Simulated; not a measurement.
# ZrMg3, PBE: a self-consistent calculation at fixed positions

Program: an electronic-structure code (development build), plane waves with its own PAW datasets. The cell is a known structure type with other elements put in, then strained and with its atoms displaced. It was generated, and needn't be a real material.

## Input

Lengths are in Å, energies in eV and positions fractional. Keys for the starting density, mixing and convergence are left out.

```yaml
crystal:
  lattice:
    - [3.973072, -0.020232, -0.034668]
    - [-0.020232, 4.020115, -0.020992]
    - [-0.034668, -0.020992, 3.992879]
  atoms:
    - { symbol: Zr, position: [0.982459, 0.971031, 0.97765] }
    - { symbol: Mg, position: [0.948091, 0.447993, 0.470966] }
    - { symbol: Mg, position: [0.498875, 0.004697, 0.517703] }
    - { symbol: Mg, position: [0.500962, 0.50935, 0.022448] }
kpoints:
  mp_grid: { grid: [5, 5, 5], shift: [0.0, 0.5, 0.5] }
magnetization:
  spin_polarized: false
scf:
  occupations: { method: fermi_dirac }
  lower_state_search: "off"
hamiltonian:
  pseudopotentials: { kind: paw }
  xc: pbe
basis:
  ecutwfc: 420
```

## Result

- Free energy: -9952.5630 eV per cell, -2488.1408 eV per atom (its zero depends on the PAW datasets)
- Energy extrapolated to zero smearing: -9952.5122 eV per cell
- Valence electrons: 42
- k-points at the start of the run: 63
- Spin: not polarised

Electrons near each atom are the smooth valence density's integral over a sphere (radii in Å: Zr 1.40, Mg 1.40). The spheres may overlap, only waves up to 11 Å⁻¹ are summed, and the values aren't ionic charges.

| Atom | Electrons |
|---|---|
| Zr 1 | 10.33 |
| Mg 2 | 9.48 |
| Mg 3 | 9.48 |
| Mg 4 | 9.46 |

Long-wave Fourier components of the smooth valence density, as its integral over the cell times exp(-iG·r), in electrons:

| h k l | d, Å | Re | Im |
|---|---|---|---|
| 0 1 0 | 4.020 | 0.22 | -0.91 |
| 0 0 1 | 3.992 | -0.08 | -0.59 |
| 1 0 0 | 3.973 | -0.61 | 3.46 |
| 0 1 -1 | 2.848 | -1.49 | 0.09 |
| 1 0 -1 | 2.841 | -1.39 | -1.25 |
| 1 -1 0 | 2.840 | -1.50 | -0.26 |
| 0 1 1 | 2.818 | -2.44 | 7.43 |
| 1 1 0 | 2.811 | -0.33 | -2.94 |
| 1 0 1 | 2.792 | -0.81 | -1.74 |
| 1 1 -1 | 2.320 | 22.0 | 4.46 |
| 1 -1 -1 | 2.320 | 22.4 | 0.10 |
| 1 -1 1 | 2.309 | 22.6 | 0.38 |
| 1 1 1 | 2.277 | 19.9 | 4.16 |
| 0 2 0 | 2.010 | 19.1 | 3.64 |

This state isn't known to be the ground state.
